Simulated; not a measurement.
# Yb2Li4, PBE: a self-consistent calculation at fixed positions

Program: an electronic-structure code (development build), plane waves with its own PAW datasets. The cell is a known structure type with other elements put in, at an estimated volume. It was generated, and needn't be a real material.

## Input

Lengths are in Å, energies in eV and positions fractional. Keys for the starting density, mixing and convergence are left out.

```yaml
crystal:
  lattice:
    - [4.52784323, 0.0, 2.92132813]
    - [-2.26392162, 3.92122872, 0.0]
    - [4.52784323, 0.0, -2.92132813]
  atoms:
    - { symbol: Yb, position: [0.0, 0.0, 0.0] }
    - { symbol: Yb, position: [0.5, 0.0, 0.5] }
    - { symbol: Li, position: [0.41665, 0.6667, 0.91665] }
    - { symbol: Li, position: [0.91665, 0.6667, 0.41665] }
    - { symbol: Li, position: [0.0833, 0.3333, 0.5833] }
    - { symbol: Li, position: [0.5833, 0.3333, 0.0833] }
kpoints:
  mp_grid: { grid: [4, 5, 4], shift: [0.0, 0.5, 0.0] }
magnetization:
  spin_polarized: false
scf:
  occupations: { method: fermi_dirac }
hamiltonian:
  pseudopotentials: { kind: paw }
  xc: pbe
basis:
  ecutwfc: 420
```

## Result

- Free energy: -28406.3063 eV per cell, -4734.3844 eV per atom (its zero depends on the PAW datasets)
- Energy extrapolated to zero smearing: -28406.1857 eV per cell
- Valence electrons: 60
- k-points at the start of the run: 27
- Spin: not polarised

Electrons near each atom are the smooth valence density's integral over a sphere (radii in Å: Yb 1.40, Li 1.40). The spheres may overlap, only waves up to 11 Å⁻¹ are summed, and the values aren't ionic charges.

| Atom | Electrons |
|---|---|
| Yb 1 | 22.21 |
| Yb 2 | 22.21 |
| Li 3 | 2.90 |
| Li 4 | 2.90 |
| Li 5 | 2.90 |
| Li 6 | 2.90 |

Long-wave Fourier components of the smooth valence density, as its integral over the cell times exp(-iG·r), in electrons:

| h k l | d, Å | Re | Im |
|---|---|---|---|
| 0 1 0 | 3.921 | 33.2 | 0.00 |
| 1 -1 1 | 3.921 | 33.1 | 0.00 |
| 1 0 1 | 3.921 | 33.2 | 0.00 |
| 1 0 -1 | 2.921 | 24.9 | 0.00 |
| 1 1 -1 | 2.343 | 30.8 | 0.00 |
| 1 -1 -1 | 2.343 | 30.8 | 0.00 |
| 0 1 -2 | 2.343 | 30.8 | 0.00 |
| 2 -1 0 | 2.343 | 30.8 | 0.00 |
| 0 0 2 | 2.343 | 30.8 | 0.00 |
| 2 0 0 | 2.343 | 30.8 | 0.00 |
| 1 -2 1 | 2.264 | 33.1 | 0.00 |
| 1 1 1 | 2.264 | 33.1 | 0.00 |
| 2 -1 2 | 2.264 | 33.1 | 0.00 |
| 0 2 0 | 1.961 | 20.5 | 0.00 |

This state isn't known to be the ground state.
